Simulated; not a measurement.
# F8Ni4, a composed functional: a self-consistent calculation at fixed positions

Program: an electronic-structure code (development build), plane waves with its own PAW datasets. The cell is a known structure type with other elements put in, at an estimated volume. It was generated, and needn't be a real material.

## Input

Lengths are in Å, energies in eV and positions fractional. Keys for the starting density, mixing and convergence are left out.

```yaml
crystal:
  lattice:
    - [10.38546006, 0.0, 6.3109904]
    - [0.0, 3.78489661, 0.0]
    - [-1.93548496, 0.0, 6.3109904]
  atoms:
    - { symbol: F, position: [0.362, 0.25, 0.931] }
    - { symbol: F, position: [0.638, 0.75, 0.069] }
    - { symbol: Ni, position: [0.099, 0.25, 0.606] }
    - { symbol: Ni, position: [0.901, 0.75, 0.394] }
    - { symbol: F, position: [0.264, 0.25, 0.389] }
    - { symbol: F, position: [0.736, 0.75, 0.611] }
    - { symbol: F, position: [0.132, 0.25, 0.872] }
    - { symbol: F, position: [0.868, 0.75, 0.128] }
    - { symbol: F, position: [0.06, 0.25, 0.311] }
    - { symbol: F, position: [0.94, 0.75, 0.689] }
    - { symbol: Ni, position: [0.197, 0.25, 0.095] }
    - { symbol: Ni, position: [0.803, 0.75, 0.905] }
kpoints:
  mp_grid: { grid: [2, 5, 3], shift: [0.0, 0.0, 0.5] }
magnetization:
  spin_polarized: false
scf:
  occupations: { method: fermi_dirac }
  lower_state_search: "off"
hamiltonian:
  pseudopotentials: { kind: paw }
  xc: { exchange: { rpw86: 0.13, slater: 0.87 }, correlation: lyp }
basis:
  ecutwfc: 420
```

## Result

- Free energy: -29337.6435 eV per cell, -2444.8036 eV per atom (its zero depends on the PAW datasets)
- Energy extrapolated to zero smearing: -29337.1750 eV per cell
- Valence electrons: 128
- k-points at the start of the run: 12
- Spin: not polarised

Electrons near each atom are the smooth valence density's integral over a sphere (radii in Å: F 0.96, Ni 1.38). The spheres may overlap, only waves up to 11 Å⁻¹ are summed, and the values aren't ionic charges.

| Atom | Electrons |
|---|---|
| F 1 | 6.44 |
| F 2 | 6.44 |
| Ni 3 | 17.10 |
| Ni 4 | 17.10 |
| F 5 | 6.48 |
| F 6 | 6.48 |
| F 7 | 6.65 |
| F 8 | 6.65 |
| F 9 | 6.62 |
| F 10 | 6.62 |
| Ni 11 | 17.49 |
| Ni 12 | 17.49 |

Long-wave Fourier components of the smooth valence density, as its integral over the cell times exp(-iG·r), in electrons:

| h k l | d, Å | Re | Im |
|---|---|---|---|
| 1 0 0 | 11.779 | 51.5 | 0.00 |
| 0 0 1 | 6.398 | 7.39 | 0.00 |
| 1 0 1 | 6.311 | -24.8 | 0.00 |
| 2 0 0 | 5.890 | -21.8 | 0.00 |
| 1 0 -1 | 5.119 | -9.79 | 0.00 |
| 2 0 1 | 4.987 | -20.1 | 0.00 |
| 3 0 0 | 3.926 | -24.4 | 0.00 |
| 2 0 -1 | 3.884 | -27.7 | 0.00 |
| 3 0 1 | 3.787 | 16.3 | 0.00 |
| 1 1 0 | 3.603 | -77.6 | 0.00 |
| 1 -1 0 | 3.603 | 77.6 | 0.00 |
| 1 0 2 | 3.299 | -15.3 | 0.00 |
| 0 1 1 | 3.258 | -3.28 | 0.00 |
| 0 1 -1 | 3.258 | 3.28 | 0.00 |

This state isn't known to be the ground state.
